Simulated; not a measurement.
# DyMn2, a composed functional: a self-consistent calculation at fixed positions

Program: an electronic-structure code (development build), plane waves with its own PAW datasets. The cell is a known structure type with other elements put in, at an estimated volume. It was generated, and needn't be a real material.

## Input

Lengths are in Å, energies in eV and positions fractional. Keys for the starting density, mixing and convergence are left out.

```yaml
crystal:
  lattice:
    - [0.0, 3.430074, 0.0]
    - [3.430074, 0.0, 0.0]
    - [1.715037, 1.715037, -4.278513]
  atoms:
    - { symbol: Dy, position: [0.0, 0.0, 0.0] }
    - { symbol: Mn, position: [0.327, 0.327, 0.346] }
    - { symbol: Mn, position: [0.673, 0.673, 0.654] }
kpoints:
  mp_grid: { grid: [3, 3, 3], shift: [0, 0, 0] }
magnetization:
  spin_polarized: false
scf:
  occupations: { method: fermi_dirac }
hamiltonian:
  pseudopotentials: { kind: paw }
  xc: { exchange: pbe, correlation: pbe, exx: { coeff: 0.2 } }
basis:
  ecutwfc: 420
```

## Result

The hybrid ran on the mesh above. Its free energy and density were then corrected to a 6×6×4 mesh, by adding the change that a PBE run showed between the two meshes.

- Free energy: -18388.9387 eV per cell, -6129.6462 eV per atom (its zero depends on the PAW datasets)
- Valence electrons: 50
- k-points at the start of the run: 6
- Spin: not polarised

Electrons near each atom are the smooth valence density's integral over a sphere (radii in Å: Dy 1.40, Mn 1.40). The spheres may overlap, only waves up to 11 Å⁻¹ are summed, and the values aren't ionic charges.

| Atom | Electrons |
|---|---|
| Dy 1 | 18.12 |
| Mn 2 | 14.43 |
| Mn 3 | 14.43 |

Long-wave Fourier components of the smooth valence density, as its integral over the cell times exp(-iG·r), in electrons:

| h k l | d, Å | Re | Im |
|---|---|---|---|
| 0 0 1 | 4.279 | 1.51 | 0.00 |
| 0 1 0 | 3.184 | 3.09 | 0.00 |
| 0 1 1 | 3.184 | 3.09 | 0.00 |
| 1 0 0 | 3.184 | 3.09 | 0.00 |
| 1 0 1 | 3.184 | 3.09 | 0.00 |
| 1 1 1 | 2.425 | 28.4 | 0.00 |
| 1 -1 0 | 2.425 | 28.4 | 0.00 |
| 0 1 2 | 2.193 | 25.6 | 0.00 |
| 0 1 -1 | 2.193 | 25.6 | 0.00 |
| 1 0 2 | 2.193 | 25.6 | 0.00 |
| 1 0 -1 | 2.193 | 25.6 | 0.00 |
| 0 0 2 | 2.139 | 3.78 | 0.00 |
| 1 1 0 | 2.110 | 0.28 | 0.00 |
| 1 1 2 | 2.110 | 0.28 | 0.00 |

A later search on this cell and these settings reached a lower state, so the state above isn't the ground state.
